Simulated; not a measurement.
# Cr2Te4, LDA with spin-orbit coupling: a self-consistent calculation at fixed positions

Program: an electronic-structure code (development build), plane waves with its own PAW datasets. The cell is a known structure type with other elements put in, at an estimated volume. It was generated, and needn't be a real material.

## Input

Lengths are in Å, energies in eV and positions fractional. Keys for the starting density, mixing and convergence are left out.

```yaml
crystal:
  lattice:
    - [1.758106, 3.045126, 0.0]
    - [-1.758106, 3.045126, 0.0]
    - [0.0, 0.0, 13.952938]
  atoms:
    - { symbol: Cr, position: [0.3333, 0.3334, 0.25], spin: 3, spin_axis: [0.0, 0.0, 1.0] }
    - { symbol: Cr, position: [0.6666, 0.6667, 0.75], spin: 3, spin_axis: [0.0, 0.0, 1.0] }
    - { symbol: Te, position: [0.3333, 0.3334, 0.625] }
    - { symbol: Te, position: [0.6666, 0.6667, 0.125] }
    - { symbol: Te, position: [0.3333, 0.3334, 0.875] }
    - { symbol: Te, position: [0.6667, 0.6667, 0.375] }
kpoints:
  mp_grid: { grid: [6, 6, 2], shift: [0.0, 0.0, 0.0] }
magnetization:
  noncollinear: true
  spin_orbit: true
scf:
  occupations: { method: gaussian, width: 0.062 }
hamiltonian:
  pseudopotentials: { kind: paw_fr }
  xc: lda
basis:
  ecutwfc: 420
```

## Result

- Free energy: -33965.7800 eV per cell, -5660.9633 eV per atom (its zero depends on the PAW datasets)
- Energy extrapolated to zero smearing: -33965.7800 eV per cell
- Valence electrons: 92
- k-points at the start of the run: 72
- Spin: spinor wavefunctions, with every site's spin moment under 0.01 μB

Electrons near each atom are the smooth valence density's integral over a sphere (radii in Å: Cr 1.40, Te 1.40). The spheres may overlap, only waves up to 11 Å⁻¹ are summed, and the values aren't ionic charges.

| Atom | Electrons |
|---|---|
| Cr 1 | 13.40 |
| Cr 2 | 13.40 |
| Te 3 | 14.15 |
| Te 4 | 14.15 |
| Te 5 | 14.15 |
| Te 6 | 14.15 |

Long-wave Fourier components of the smooth valence density, as the integral over the cell of the density times exp(-iG·r), in electrons:

| h k l | d, Å | Re | Im |
|---|---|---|---|
| 0 0 2 | 6.976 | -25.7 | 0.00 |
| 0 0 4 | 3.488 | -21.7 | 0.00 |
| 1 0 0 | 3.045 | -28.6 | -0.01 |
| 0 1 0 | 3.045 | -28.6 | 0.01 |
| 1 1 0 | 3.045 | -28.6 | 0.00 |
| 0 1 1 | 2.975 | 6.65 | 0.00 |
| 0 1 -1 | 2.975 | -6.65 | 0.00 |
| 1 0 1 | 2.975 | 6.65 | 0.00 |
| 1 0 -1 | 2.975 | -6.66 | 0.00 |
| 1 1 1 | 2.975 | -6.65 | 0.00 |
| 1 1 -1 | 2.975 | 6.65 | -0.01 |
| 0 1 2 | 2.791 | 8.86 | 0.00 |
| 0 1 -2 | 2.791 | 8.86 | 0.00 |
| 1 0 2 | 2.791 | 8.86 | 0.01 |

This state isn't known to be the ground state.
